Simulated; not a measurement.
# Ag2YIn, BLYP: a self-consistent calculation at fixed positions

Program: an electronic-structure code (development build), plane waves with its own PAW datasets. The cell is strained, with displaced atoms. It was generated, and needn't be a real material.

## Input

Lengths are in Å, energies in eV and positions fractional. Keys for the starting density, mixing and convergence are left out.

```yaml
crystal:
  lattice:
    - [0.000165, 3.397972, 3.361001]
    - [3.377384, -0.017781, 3.378946]
    - [3.391996, 3.430529, -0.032392]
  atoms:
    - { symbol: Ag, position: [0.241563, 0.280478, 0.245659] }
    - { symbol: Ag, position: [0.759209, 0.681265, 0.753568] }
    - { symbol: "Y", position: [0.45462, 0.474846, 0.560533] }
    - { symbol: In, position: [0.98694, 0.034217, 0.995796] }
kpoints:
  mp_grid: { grid: [5, 5, 5], shift: [0.0, 0.5, 0.5] }
magnetization:
  spin_polarized: false
scf:
  occupations: { method: fermi_dirac }
  lower_state_search: "off"
hamiltonian:
  pseudopotentials: { kind: paw }
  xc: blyp
basis:
  ecutwfc: 420
```

## Result

- Free energy: -24686.7058 eV per cell, -6171.6765 eV per atom (its zero depends on the PAW datasets)
- Energy extrapolated to zero smearing: -24686.6792 eV per cell
- Valence electrons: 62
- k-points at the start of the run: 63
- Spin: not polarised

Electrons near each atom are the smooth valence density's integral over a sphere (radii in Å: Ag 1.40, Y 1.40, In 1.40). The spheres may overlap, only waves up to 11 Å⁻¹ are summed, and the values aren't ionic charges.

| Atom | Electrons |
|---|---|
| Ag 1 | 18.27 |
| Ag 2 | 18.32 |
| Y 3 | 9.06 |
| In 4 | 11.66 |

Long-wave Fourier components of the smooth valence density, as the integral over the cell of the density times exp(-iG·r), in electrons:

| h k l | d, Å | Re | Im |
|---|---|---|---|
| 0 0 1 | 3.954 | 3.66 | 2.82 |
| 0 1 0 | 3.931 | -6.74 | -4.16 |
| 1 1 1 | 3.904 | 9.11 | -0.59 |
| 1 0 0 | 3.904 | 4.31 | -1.18 |
| 1 0 1 | 3.423 | -13.1 | 0.33 |
| 1 1 0 | 3.386 | -12.7 | -1.64 |
| 0 1 1 | 3.385 | -12.0 | -6.13 |
| 0 1 -1 | 2.425 | 29.0 | 2.91 |
| 1 1 2 | 2.412 | 30.0 | 0.81 |
| 1 -1 0 | 2.401 | 28.8 | -0.14 |
| 1 0 -1 | 2.399 | 29.7 | 2.59 |
| 2 1 1 | 2.390 | 29.7 | 3.54 |
| 1 2 1 | 2.389 | 26.6 | 3.18 |
| 1 0 2 | 2.072 | 0.33 | 2.06 |

This state isn't known to be the ground state.
